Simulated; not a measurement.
# Yb2O2Br2, PBE: a self-consistent calculation at fixed positions

Program: an electronic-structure code (development build), plane waves with its own PAW datasets. The cell is a known structure type with other elements put in, at an estimated volume. It was generated, and needn't be a real material.

## Input

Lengths are in Å, energies in eV and positions fractional. Keys for the starting density, mixing and convergence are left out.

```yaml
crystal:
  lattice:
    - [3.812519, 0.0, 0.0]
    - [0.0, 3.812519, 0.0]
    - [0.0, 0.0, 8.548776]
  atoms:
    - { symbol: Yb, position: [0.0, 0.5, 0.131], spin: 1.0 }
    - { symbol: Yb, position: [0.5, 0.0, 0.869], spin: 1.0 }
    - { symbol: O, position: [0.0, 0.0, 0.0] }
    - { symbol: O, position: [0.5, 0.5, 0.0] }
    - { symbol: Br, position: [0.0, 0.5, 0.672] }
    - { symbol: Br, position: [0.5, 0.0, 0.328] }
kpoints:
  mp_grid: { grid: [5, 5, 2], shift: [0.0, 0.0, 0.5] }
magnetization:
  spin_polarized: true
scf:
  occupations: { method: fermi_dirac }
hamiltonian:
  pseudopotentials: { kind: paw }
  xc: pbe
basis:
  ecutwfc: 420
```

## Result

- Free energy: -34300.7388 eV per cell, -5716.7898 eV per atom (its zero depends on the PAW datasets)
- Energy extrapolated to zero smearing: -34300.5614 eV per cell
- Valence electrons: 74
- k-points at the start of the run: 6
- Spin: collinear
- Total spin moment of the cell: about 1.9 μB

Electrons near each atom are the smooth valence density's integral over a sphere (radii in Å: Yb 1.40, O 0.95, Br 1.40). The spheres may overlap, only waves up to 11 Å⁻¹ are summed, and the values aren't ionic charges. The spin moments are the program's own, from other spheres that don't overlap.

| Atom | Electrons | Spin moment, μB |
|---|---|---|
| Yb 1 | 22.11 | 0.74 |
| Yb 2 | 22.11 | 0.74 |
| O 3 | 5.74 | 0.16 |
| O 4 | 5.74 | 0.16 |
| Br 5 | 6.08 | 0.05 |
| Br 6 | 6.08 | 0.05 |

Long-wave Fourier components of the smooth valence density, as its integral over the cell times exp(-iG·r), in electrons:

| h k l | d, Å | Re | Im |
|---|---|---|---|
| 0 0 1 | 8.549 | 36.3 | 0.00 |
| 0 0 2 | 4.274 | 2.76 | 0.00 |
| 0 1 1 | 3.482 | 0.00 | 19.4 |
| 0 1 -1 | 3.482 | 0.00 | -19.4 |
| 1 0 1 | 3.482 | 0.00 | -19.4 |
| 1 0 -1 | 3.482 | 0.00 | 19.4 |
| 0 0 3 | 2.850 | -11.0 | 0.00 |
| 0 1 2 | 2.845 | 0.00 | 35.9 |
| 0 1 -2 | 2.845 | 0.00 | -35.9 |
| 1 0 2 | 2.845 | 0.00 | -35.9 |
| 1 0 -2 | 2.845 | 0.00 | 35.9 |
| 1 1 0 | 2.696 | -26.6 | 0.00 |
| 1 -1 0 | 2.696 | -26.6 | 0.00 |
| 1 1 1 | 2.571 | -10.1 | 0.00 |

This state isn't known to be the ground state.
